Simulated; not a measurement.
# O8H2Hg2, PBE: a self-consistent calculation at fixed positions

Program: an electronic-structure code (development build), plane waves with its own PAW datasets. The cell is a known structure type with other elements put in, then strained and with its atoms displaced. It was generated, and needn't be a real material.

## Input

Lengths are in Å, energies in eV and positions fractional. Keys for the starting density, mixing and convergence are left out.

```yaml
crystal:
  lattice:
    - [0.00565, 5.728552, 0.072545]
    - [5.747224, -2.859012, -0.10773]
    - [2.051397, -0.055321, -4.38836]
  atoms:
    - { symbol: O, position: [0.179366, 0.196044, 0.967425] }
    - { symbol: O, position: [0.993274, 0.806355, 0.527241] }
    - { symbol: O, position: [0.7927, 0.793446, 0.022868] }
    - { symbol: O, position: [0.997566, 0.204783, 0.453116] }
    - { symbol: O, position: [0.455975, 0.229704, 0.529201] }
    - { symbol: O, position: [0.25898, 0.783917, 0.973088] }
    - { symbol: O, position: [0.507485, 0.760372, 0.48628] }
    - { symbol: O, position: [0.740883, 0.233059, 0.030489] }
    - { symbol: H, position: [0.191722, 0.003836, 0.737945] }
    - { symbol: H, position: [0.816048, 0.987129, 0.249229] }
    - { symbol: Hg, position: [0.491593, 0.488395, 0.993376] }
    - { symbol: Hg, position: [0.999342, 0.487836, 0.507536] }
kpoints:
  mp_grid: { grid: [4, 4, 4], shift: [0.0, 0.0, 0.0] }
magnetization:
  spin_polarized: false
scf:
  occupations: { method: fermi_dirac }
  lower_state_search: "off"
hamiltonian:
  pseudopotentials: { kind: paw }
  xc: pbe
basis:
  ecutwfc: 420
```

## Result

- Free energy: -32164.5449 eV per cell, -2680.3787 eV per atom (its zero depends on the PAW datasets)
- Energy extrapolated to zero smearing: -32164.2602 eV per cell
- Valence electrons: 90
- k-points at the start of the run: 36
- Spin: not polarised

Electrons near each atom are the smooth valence density's integral over a sphere (radii in Å: O 0.95, H 0.66, Hg 1.40). The spheres may overlap, only waves up to 11 Å⁻¹ are summed, and the values aren't ionic charges.

| Atom | Electrons |
|---|---|
| O 1 | 5.35 |
| O 2 | 5.29 |
| O 3 | 5.32 |
| O 4 | 5.37 |
| O 5 | 5.25 |
| O 6 | 5.21 |
| O 7 | 5.23 |
| O 8 | 5.22 |
| H 9 | 0.40 |
| H 10 | 0.34 |
| Hg 11 | 18.62 |
| Hg 12 | 18.59 |

Long-wave Fourier components of the smooth valence density, as its integral over the cell times exp(-iG·r), in electrons:

| h k l | d, Å | Re | Im |
|---|---|---|---|
| 0 1 0 | 5.178 | -22.2 | -2.49 |
| 1 0 0 | 5.039 | 3.83 | -1.39 |
| 1 -1 0 | 4.985 | 4.82 | 1.11 |
| 0 1 1 | 4.413 | -0.33 | -1.15 |
| 0 0 1 | 4.362 | 0.02 | 1.46 |
| 1 -1 -1 | 3.740 | 20.5 | -1.80 |
| 1 0 1 | 3.657 | -21.0 | -0.35 |
| 1 -2 -1 | 3.037 | -25.7 | 2.24 |
| 1 0 -1 | 3.027 | -26.3 | 0.96 |
| 1 1 1 | 3.015 | 24.9 | 0.96 |
| 1 1 0 | 2.974 | 2.20 | -1.06 |
| 1 -1 1 | 2.960 | 24.9 | -0.93 |
| 1 -2 0 | 2.940 | 2.00 | -1.13 |
| 2 -1 0 | 2.864 | -20.5 | 0.78 |

This state isn't known to be the ground state.
